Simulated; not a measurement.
# LiAg2Sn2, PBE: a self-consistent calculation at fixed positions

Program: an electronic-structure code (development build), plane waves with its own PAW datasets. The cell is a crystal's, with a point defect. It was generated, and needn't be a real material.

## Input

Lengths are in Å, energies in eV and positions fractional. Keys for the starting density, mixing and convergence are left out.

```yaml
crystal:
  lattice:
    - [0.003636, 4.443201, -0.005136]
    - [4.388864, 0.003636, -0.004948]
    - [2.202088, 2.229477, -5.201389]
  atoms:
    - { symbol: Li, position: [0.972602, 0.022254, 0.052464] }
    - { symbol: Ag, position: [0.78325, 0.360158, 0.465467] }
    - { symbol: Ag, position: [0.218319, 0.770206, 0.468776] }
    - { symbol: Sn, position: [0.384358, 0.365778, 0.242555] }
    - { symbol: Sn, position: [0.572259, 0.676326, 0.757904] }
kpoints:
  mp_grid: { grid: [5, 5, 4], shift: [0.0, 0.5, 0.0] }
magnetization:
  spin_polarized: false
scf:
  occupations: { method: fermi_dirac }
  lower_state_search: "off"
hamiltonian:
  pseudopotentials: { kind: paw }
  xc: pbe
basis:
  ecutwfc: 420
```

## Result

- Free energy: -27432.5970 eV per cell, -5486.5194 eV per atom (its zero depends on the PAW datasets)
- Energy extrapolated to zero smearing: -27432.5640 eV per cell
- Valence electrons: 69
- k-points at the start of the run: 51
- Spin: not polarised

Electrons near each atom are the smooth valence density's integral over a sphere (radii in Å: Li 1.40, Ag 1.40, Sn 1.40). The spheres may overlap, only waves up to 11 Å⁻¹ are summed, and the values aren't ionic charges.

| Atom | Electrons |
|---|---|
| Li 1 | 2.44 |
| Ag 2 | 18.40 |
| Ag 3 | 18.42 |
| Sn 4 | 12.72 |
| Sn 5 | 12.49 |

Long-wave Fourier components of the smooth valence density, as its integral over the cell times exp(-iG·r), in electrons:

| h k l | d, Å | Re | Im |
|---|---|---|---|
| 0 0 1 | 5.196 | -28.7 | -7.52 |
| 1 0 1 | 4.089 | -15.6 | -3.13 |
| 1 0 0 | 4.082 | -8.55 | -1.96 |
| 0 1 1 | 4.046 | -7.33 | -0.28 |
| 0 1 0 | 4.040 | -16.8 | 4.53 |
| 1 1 1 | 3.125 | -3.97 | 4.27 |
| 1 -1 0 | 3.120 | -6.97 | -5.49 |
| 1 0 2 | 2.735 | 16.8 | 2.42 |
| 1 0 -1 | 2.729 | 4.21 | 2.94 |
| 0 1 2 | 2.722 | 2.13 | -2.20 |
| 0 1 -1 | 2.716 | 18.9 | -5.08 |
| 1 1 2 | 2.682 | 23.2 | -1.06 |
| 1 -1 1 | 2.675 | 15.7 | 11.8 |
| 1 -1 -1 | 2.675 | 29.7 | 7.17 |

This state isn't known to be the ground state.
